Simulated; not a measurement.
# Pb4Te4Pd6, PBE: a self-consistent calculation at fixed positions

Program: an electronic-structure code (development build), plane waves with its own PAW datasets. The cell is strained, with displaced atoms. It was generated, and needn't be a real material.

## Input

Lengths are in Å, energies in eV and positions fractional. Keys for the starting density, mixing and convergence are left out.

```yaml
crystal:
  lattice:
    - [9.018386, -0.001485, 0.305225]
    - [-0.001026, 6.003678, 0.119821]
    - [0.224235, 0.127473, 6.132341]
  atoms:
    - { symbol: Pb, position: [0.225363, 0.691065, 0.786549] }
    - { symbol: Pb, position: [0.755812, 0.247114, 0.187516] }
    - { symbol: Pb, position: [0.266171, 0.260399, 0.261101] }
    - { symbol: Pb, position: [0.744682, 0.769433, 0.743915] }
    - { symbol: Te, position: [0.928682, 0.253706, 0.666298] }
    - { symbol: Te, position: [0.493938, 0.244552, 0.658908] }
    - { symbol: Te, position: [0.487174, 0.753323, 0.359617] }
    - { symbol: Te, position: [0.045475, 0.770057, 0.331389] }
    - { symbol: Pd, position: [0.258062, 0.262327, 0.79081] }
    - { symbol: Pd, position: [0.713485, 0.772569, 0.232375] }
    - { symbol: Pd, position: [0.015425, 0.972737, 0.947094] }
    - { symbol: Pd, position: [0.489374, 0.453613, 0.957897] }
    - { symbol: Pd, position: [0.485202, 0.9701, 0.993503] }
    - { symbol: Pd, position: [0.99412, 0.419583, 0.034174] }
kpoints:
  mp_grid: { grid: [2, 3, 3], shift: [0.0, 0.0, 0.5] }
magnetization:
  spin_polarized: false
scf:
  occupations: { method: fermi_dirac }
  lower_state_search: "off"
hamiltonian:
  pseudopotentials: { kind: paw }
  xc: pbe
basis:
  ecutwfc: 420
```

## Result

- Free energy: -117382.4055 eV per cell, -8384.4575 eV per atom (its zero depends on the PAW datasets)
- Energy extrapolated to zero smearing: -117382.3079 eV per cell
- Valence electrons: 228
- k-points at the start of the run: 10
- Spin: not polarised

Electrons near each atom are the smooth valence density's integral over a sphere (radii in Å: Pb 1.40, Te 1.40, Pd 1.40). The spheres may overlap, only waves up to 11 Å⁻¹ are summed, and the values aren't ionic charges.

| Atom | Electrons |
|---|---|
| Pb 1 | 12.04 |
| Pb 2 | 12.02 |
| Pb 3 | 11.94 |
| Pb 4 | 11.91 |
| Te 5 | 14.15 |
| Te 6 | 14.65 |
| Te 7 | 14.52 |
| Te 8 | 14.05 |
| Pd 9 | 17.68 |
| Pd 10 | 17.64 |
| Pd 11 | 17.41 |
| Pd 12 | 17.54 |
| Pd 13 | 17.38 |
| Pd 14 | 17.42 |

Long-wave Fourier components of the smooth valence density, as its integral over the cell times exp(-iG·r), in electrons:

| h k l | d, Å | Re | Im |
|---|---|---|---|
| 1 0 0 | 9.001 | -6.00 | -3.48 |
| 0 0 1 | 6.117 | 44.4 | 7.69 |
| 0 1 0 | 6.000 | 2.03 | -7.68 |
| 1 0 1 | 5.234 | 23.8 | -3.42 |
| 1 -1 0 | 4.998 | 21.2 | 9.69 |
| 1 1 0 | 4.987 | -19.5 | 2.99 |
| 1 0 -1 | 4.902 | -18.2 | -3.66 |
| 2 0 0 | 4.501 | 32.6 | 2.74 |
| 0 1 1 | 4.374 | 29.2 | -12.4 |
| 0 1 -1 | 4.199 | -28.4 | -8.07 |
| 1 1 1 | 4.011 | -12.7 | 5.58 |
| 1 -1 1 | 3.880 | 6.57 | 9.76 |
| 1 -1 -1 | 3.861 | -2.17 | -6.57 |
| 2 0 1 | 3.753 | 8.50 | 1.95 |

This state isn't known to be the ground state.
